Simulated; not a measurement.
# Ba2In4Ir2, LDA with spin-orbit coupling: a self-consistent calculation at fixed positions

Program: an electronic-structure code (development build), plane waves with its own PAW datasets. The cell is strained, with displaced atoms. It was generated, and needn't be a real material.

## Input

Lengths are in Å, energies in eV and positions fractional. Keys for the starting density, mixing and convergence are left out.

```yaml
crystal:
  lattice:
    - [4.43041, -0.015961, -0.002842]
    - [2.235931, -5.691311, -0.035772]
    - [0.005167, -0.048098, -8.071611]
  atoms:
    - { symbol: Ba, position: [0.086602, 0.893279, 0.772306] }
    - { symbol: Ba, position: [0.954688, 0.03879, 0.220696] }
    - { symbol: In, position: [0.346322, 0.323668, 0.970234] }
    - { symbol: In, position: [0.637751, 0.680972, 0.491031] }
    - { symbol: In, position: [0.672032, 0.738162, 0.030355] }
    - { symbol: In, position: [0.399231, 0.306359, 0.518586] }
    - { symbol: Ir, position: [0.819779, 0.433456, 0.758883], spin: 1, spin_axis: [0.00064, -0.00596, -0.99998] }
    - { symbol: Ir, position: [0.239032, 0.534862, 0.237731], spin: 1, spin_axis: [0.00064, -0.00596, -0.99998] }
kpoints:
  mp_grid: { grid: [5, 3, 3], shift: [0.0, 0.0, 0.0] }
magnetization:
  noncollinear: true
  spin_orbit: true
scf:
  occupations: { method: fermi_dirac }
hamiltonian:
  pseudopotentials: { kind: paw_fr }
  xc: lda
basis:
  ecutwfc: 420
```

## Result

- Free energy: -56793.4644 eV per cell, -7099.1831 eV per atom (its zero depends on the PAW datasets)
- Energy extrapolated to zero smearing: -56793.3897 eV per cell
- Valence electrons: 106
- k-points at the start of the run: 45
- Spin: spinor wavefunctions, with every site's spin moment under 0.01 μB

Electrons near each atom are the smooth valence density's integral over a sphere (radii in Å: Ba 1.40, In 1.40, Ir 1.40). The spheres may overlap, only waves up to 11 Å⁻¹ are summed, and the values aren't ionic charges.

| Atom | Electrons |
|---|---|
| Ba 1 | 7.46 |
| Ba 2 | 7.49 |
| In 3 | 11.68 |
| In 4 | 11.57 |
| In 5 | 11.62 |
| In 6 | 11.54 |
| Ir 7 | 15.91 |
| Ir 8 | 15.98 |

Long-wave Fourier components of the smooth valence density, as its integral over the cell times exp(-iG·r), in electrons:

| h k l | d, Å | Re | Im |
|---|---|---|---|
| 0 0 1 | 8.071 | 4.50 | 0.75 |
| 0 1 0 | 5.683 | -29.3 | 0.73 |
| 0 1 1 | 4.673 | 11.0 | 0.31 |
| 0 1 -1 | 4.621 | -5.87 | 2.57 |
| 1 1 0 | 4.138 | -6.84 | 4.53 |
| 1 0 0 | 4.118 | -7.64 | -0.26 |
| 0 0 2 | 4.036 | 0.79 | -2.17 |
| 1 1 1 | 3.691 | 15.6 | 1.46 |
| 1 1 -1 | 3.674 | -23.1 | 4.41 |
| 1 0 -1 | 3.673 | 20.5 | -4.51 |
| 1 0 1 | 3.663 | -9.45 | 1.67 |
| 0 1 2 | 3.309 | 6.64 | 0.38 |
| 0 1 -2 | 3.272 | 0.81 | 2.05 |
| 1 1 2 | 2.897 | -20.3 | 2.84 |

This state isn't known to be the ground state.
